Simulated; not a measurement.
# Hg4Ge8S16, a composed functional: a self-consistent calculation at fixed positions

Program: an electronic-structure code (development build), plane waves with its own PAW datasets. The cell is a crystal's, with a point defect. It was generated, and needn't be a real material.

## Input

Lengths are in Å, energies in eV and positions fractional. Keys for the starting density, mixing and convergence are left out.

```yaml
crystal:
  lattice:
    - [-5.282769, 0.014197, 5.396409]
    - [5.156022, -0.06294, 5.269662]
    - [-0.077137, 10.810488, -0.048743]
  atoms:
    - { symbol: Hg, position: [0.989102, 0.997291, 0.994584] }
    - { symbol: Hg, position: [0.505843, 0.490831, 0.508738] }
    - { symbol: Hg, position: [0.007355, 0.491399, 0.256196] }
    - { symbol: Hg, position: [0.508533, 0.001069, 0.743527] }
    - { symbol: Ge, position: [0.011153, 0.255061, 0.628777] }
    - { symbol: Ge, position: [0.502354, 0.752012, 0.128105] }
    - { symbol: Ge, position: [0.252614, 0.508352, 0.880519] }
    - { symbol: Ge, position: [0.74268, 5.3e-05, 0.373506] }
    - { symbol: Ge, position: [0.24188, 0.997455, 0.381016] }
    - { symbol: Ge, position: [0.743784, 0.50146, 0.876741] }
    - { symbol: S, position: [0.996944, 0.755332, 0.630196] }
    - { symbol: Ge, position: [0.50377, 0.244807, 0.115756] }
    - { symbol: S, position: [0.997273, 0.765883, 0.399068] }
    - { symbol: S, position: [0.50283, 0.27318, 0.891162] }
    - { symbol: S, position: [0.268357, 0.001143, 0.140179] }
    - { symbol: S, position: [0.772256, 0.504808, 0.644882] }
    - { symbol: S, position: [0.261903, 0.504464, 0.108241] }
    - { symbol: S, position: [0.770265, 0.001472, 0.606095] }
    - { symbol: S, position: [0.982621, 0.276926, 0.856094] }
    - { symbol: S, position: [0.518919, 0.754201, 0.35536] }
    - { symbol: Ge, position: [0.234204, 0.988132, 0.619826] }
    - { symbol: S, position: [0.736733, 0.496455, 0.115611] }
    - { symbol: S, position: [0.999932, 0.73291, 0.860622] }
    - { symbol: S, position: [0.511718, 0.229356, 0.341962] }
    - { symbol: S, position: [0.00647, 0.239696, 0.384798] }
    - { symbol: S, position: [0.498726, 0.730793, 0.888325] }
    - { symbol: S, position: [0.225559, 0.486754, 0.640773] }
    - { symbol: S, position: [0.716679, 0.998503, 0.141765] }
kpoints:
  mp_grid: { grid: [3, 3, 2], shift: [0.5, 0.5, 0.5] }
magnetization:
  spin_polarized: false
scf:
  occupations: { method: fermi_dirac, width: 0.0805 }
  lower_state_search: "off"
hamiltonian:
  pseudopotentials: { kind: paw }
  xc: { exchange: { pbe: 0.39, rpw86: 0.61 }, correlation: pbe }
total_charge: 2
basis:
  ecutwfc: 420
```

## Result

- Free energy: -104552.3669 eV per cell, -3734.0131 eV per atom (its zero depends on the PAW datasets)
- Energy extrapolated to zero smearing: -104552.2356 eV per cell
- Valence electrons: 286
- k-points at the start of the run: 9
- Spin: not polarised

Electrons near each atom are the smooth valence density's integral over a sphere (radii in Å: Hg 1.40, Ge 1.40, S 1.32). The spheres may overlap, only waves up to 11 Å⁻¹ are summed, and the values aren't ionic charges.

| Atom | Electrons |
|---|---|
| Hg 1 | 18.55 |
| Hg 2 | 18.53 |
| Hg 3 | 18.65 |
| Hg 4 | 18.66 |
| Ge 5 | 12.85 |
| Ge 6 | 12.79 |
| Ge 7 | 12.75 |
| Ge 8 | 12.77 |
| Ge 9 | 12.70 |
| Ge 10 | 12.81 |
| S 11 | 5.09 |
| Ge 12 | 12.83 |
| S 13 | 5.24 |
| S 14 | 5.33 |
| S 15 | 5.22 |
| S 16 | 5.27 |
| S 17 | 5.28 |
| S 18 | 5.25 |
| S 19 | 5.30 |
| S 20 | 5.27 |
| Ge 21 | 12.88 |
| S 22 | 5.26 |
| S 23 | 5.29 |
| S 24 | 5.28 |
| S 25 | 5.35 |
| S 26 | 5.29 |
| S 27 | 5.26 |
| S 28 | 5.33 |

Long-wave Fourier components of the smooth valence density, as its integral over the cell times exp(-iG·r), in electrons:

| h k l | d, Å | Re | Im |
|---|---|---|---|
| 0 0 1 | 10.809 | -0.20 | 1.90 |
| 1 0 0 | 7.550 | -7.49 | -4.51 |
| 0 1 0 | 7.370 | 6.90 | -7.86 |
| 1 0 1 | 6.201 | 2.59 | 7.64 |
| 1 0 -1 | 6.178 | -7.52 | 5.65 |
| 0 1 -1 | 6.138 | -15.3 | 6.14 |
| 0 1 1 | 6.042 | -7.15 | 4.77 |
| 0 0 2 | 5.405 | 0.03 | -1.06 |
| 1 1 0 | 5.332 | 0.21 | -12.6 |
| 1 -1 0 | 5.218 | -0.95 | 1.72 |
| 1 1 -1 | 4.800 | -7.50 | 9.45 |
| 1 1 1 | 4.764 | 11.4 | 15.8 |
| 1 -1 1 | 4.726 | 1.36 | 4.20 |
| 1 -1 -1 | 4.672 | -2.90 | -0.39 |

This state isn't known to be the ground state.
